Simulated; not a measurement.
# PLiO4Zn, a composed functional: a self-consistent calculation at fixed positions

Program: an electronic-structure code (development build), plane waves with its own PAW datasets. The cell is a known structure type with other elements put in, then strained and with its atoms displaced. It was generated, and needn't be a real material.

## Input

Lengths are in Å, energies in eV and positions fractional. Keys for the starting density, mixing and convergence are left out.

```yaml
crystal:
  lattice:
    - [0.078189, 4.735727, 0.070541]
    - [4.882167, 0.078189, 0.079409]
    - [2.418497, 2.352165, -3.565768]
  atoms:
    - { symbol: P, position: [0.791048, 0.255265, 0.472476] }
    - { symbol: Li, position: [0.524203, 0.514342, 0.958687] }
    - { symbol: O, position: [0.384274, 0.90878, 0.733426] }
    - { symbol: O, position: [0.06097, 0.111405, 0.261145] }
    - { symbol: O, position: [0.818978, 0.33768, 0.732433] }
    - { symbol: O, position: [0.647141, 0.599561, 0.26994] }
    - { symbol: Zn, position: [0.999008, 0.975133, 0.992482] }
kpoints:
  mp_grid: { grid: [5, 5, 5], shift: [0.0, 0.5, 0.5] }
magnetization:
  spin_polarized: false
scf:
  occupations: { method: fermi_dirac, width: 0.0199 }
  lower_state_search: "off"
hamiltonian:
  pseudopotentials: { kind: paw }
  xc: { exchange: { rpbe: 0.2, rpw86: 0.8 }, correlation: vwn5 }
total_charge: 2
basis:
  ecutwfc: 420
```

## Result

- Free energy: -6697.1215 eV per cell, -956.7316 eV per atom (its zero depends on the PAW datasets)
- Energy extrapolated to zero smearing: -6697.1145 eV per cell
- Valence electrons: 42
- k-points at the start of the run: 63
- Spin: not polarised

Electrons near each atom are the smooth valence density's integral over a sphere (radii in Å: P 1.39, Li 1.40, O 0.95, Zn 1.40). The spheres may overlap, only waves up to 11 Å⁻¹ are summed, and the values aren't ionic charges.

| Atom | Electrons |
|---|---|
| P 1 | 6.63 |
| Li 2 | 3.27 |
| O 3 | 5.44 |
| O 4 | 5.67 |
| O 5 | 5.71 |
| O 6 | 5.49 |
| Zn 7 | 11.96 |

Long-wave Fourier components of the smooth valence density, as its integral over the cell times exp(-iG·r), in electrons:

| h k l | d, Å | Re | Im |
|---|---|---|---|
| 0 1 0 | 4.114 | 8.46 | -2.64 |
| 1 0 0 | 4.021 | 7.91 | 6.00 |
| 0 1 1 | 3.992 | 8.12 | 5.54 |
| 1 0 1 | 3.915 | 8.00 | -5.75 |
| 0 0 1 | 3.638 | 6.91 | 0.63 |
| 1 1 1 | 3.452 | 7.95 | 2.96 |
| 1 -1 0 | 3.344 | 8.44 | -2.21 |
| 1 1 0 | 2.561 | 13.2 | -13.9 |
| 1 -1 1 | 2.464 | 11.1 | -15.0 |
| 1 -1 -1 | 2.460 | 8.70 | 12.5 |
| 1 1 2 | 2.451 | 6.65 | 16.0 |
| 0 2 1 | 2.439 | -4.63 | 0.82 |
| 2 0 1 | 2.366 | -2.38 | -3.56 |
| 0 1 -1 | 2.200 | 4.65 | 0.81 |

This state isn't known to be the ground state.
